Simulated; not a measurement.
# O3CrCe, r2SCAN +U: a self-consistent calculation at fixed positions

Program: an electronic-structure code (development build), plane waves with its own PAW datasets. The cell matches entry 4124862 of the Crystallography Open Database, at 0.987 times its volume per atom.

## Input

Lengths are in Å, energies in eV and positions fractional. Keys for the starting density, mixing and convergence are left out.

```yaml
crystal:
  lattice:
    - [3.87252564, 0.0, 0.0]
    - [0.0, 3.87252564, 0.0]
    - [0.0, 0.0, 3.87252564]
  atoms:
    - { symbol: O, position: [0.5, 0.5, 0.0] }
    - { symbol: O, position: [0.0, 0.5, 0.5] }
    - { symbol: O, position: [0.5, 0.0, 0.5] }
    - { symbol: Cr, position: [0.5, 0.5, 0.5], spin: 3.0 }
    - { symbol: Ce, position: [0.0, 0.0, 0.0], spin: 1.0 }
kpoints:
  mp_grid: { grid: [5, 5, 5], shift: [0.0, 0.0, 0.0] }
magnetization:
  spin_polarized: true
scf:
  occupations: { method: gaussian, width: 0.0312 }
hamiltonian:
  pseudopotentials: { kind: paw }
  xc: r2scan
  hubbard:
    projectors: all-electron-ortho-atomic
    sites:
      - { species: Ce, l: f, u_eff: 2.15 }
      - { species: Cr, l: d, u_eff: 6.91 }
basis:
  ecutwfc: 500
```

## Result

- Free energy: -11681.7144 eV per cell, -2336.3429 eV per atom (its zero depends on the PAW datasets)
- Energy extrapolated to zero smearing: -11681.7144 eV per cell
- Valence electrons: 44
- k-points at the start of the run: 63 (the crystal's symmetry wasn't imposed)
- Spin: collinear
- Total spin moment of the cell: about 4.0 μB

Electrons near each atom are the smooth valence density's integral over a sphere (radii in Å: O 0.95, Cr 1.40, Ce 1.40). The spheres may overlap, only waves up to 11 Å⁻¹ are summed, and the values aren't ionic charges. The spin moments are the program's own, from other spheres that don't overlap.

| Atom | Electrons | Spin moment, μB |
|---|---|---|
| O 1 | 5.81 | -0.01 |
| O 2 | 5.81 | -0.01 |
| O 3 | 5.81 | -0.01 |
| Cr 4 | 14.45 | 2.42 |
| Ce 5 | 9.14 | 0.99 |

Long-wave Fourier components of the smooth valence density, as the integral over the cell of the density times exp(-iG·r), in electrons:

| h k l | d, Å | Re | Im |
|---|---|---|---|
| 0 0 1 | 3.873 | -9.31 | 0.00 |
| 0 1 0 | 3.873 | -9.31 | 0.00 |
| 1 0 0 | 3.873 | -9.31 | 0.00 |
| 0 1 1 | 2.738 | 8.25 | 0.00 |
| 0 1 -1 | 2.738 | 8.26 | 0.00 |
| 1 0 1 | 2.738 | 8.25 | 0.00 |
| 1 0 -1 | 2.738 | 8.26 | 0.00 |
| 1 1 0 | 2.738 | 8.25 | 0.00 |
| 1 -1 0 | 2.738 | 8.26 | 0.00 |
| 1 1 1 | 2.236 | 5.63 | 0.00 |
| 1 1 -1 | 2.236 | 5.60 | 0.00 |
| 1 -1 1 | 2.236 | 5.60 | 0.00 |
| 1 -1 -1 | 2.236 | 5.60 | 0.00 |
| 0 0 2 | 1.936 | 16.4 | 0.00 |

This state isn't known to be the ground state. An open f shell has many self-consistent states, and a run often ends in a higher one.
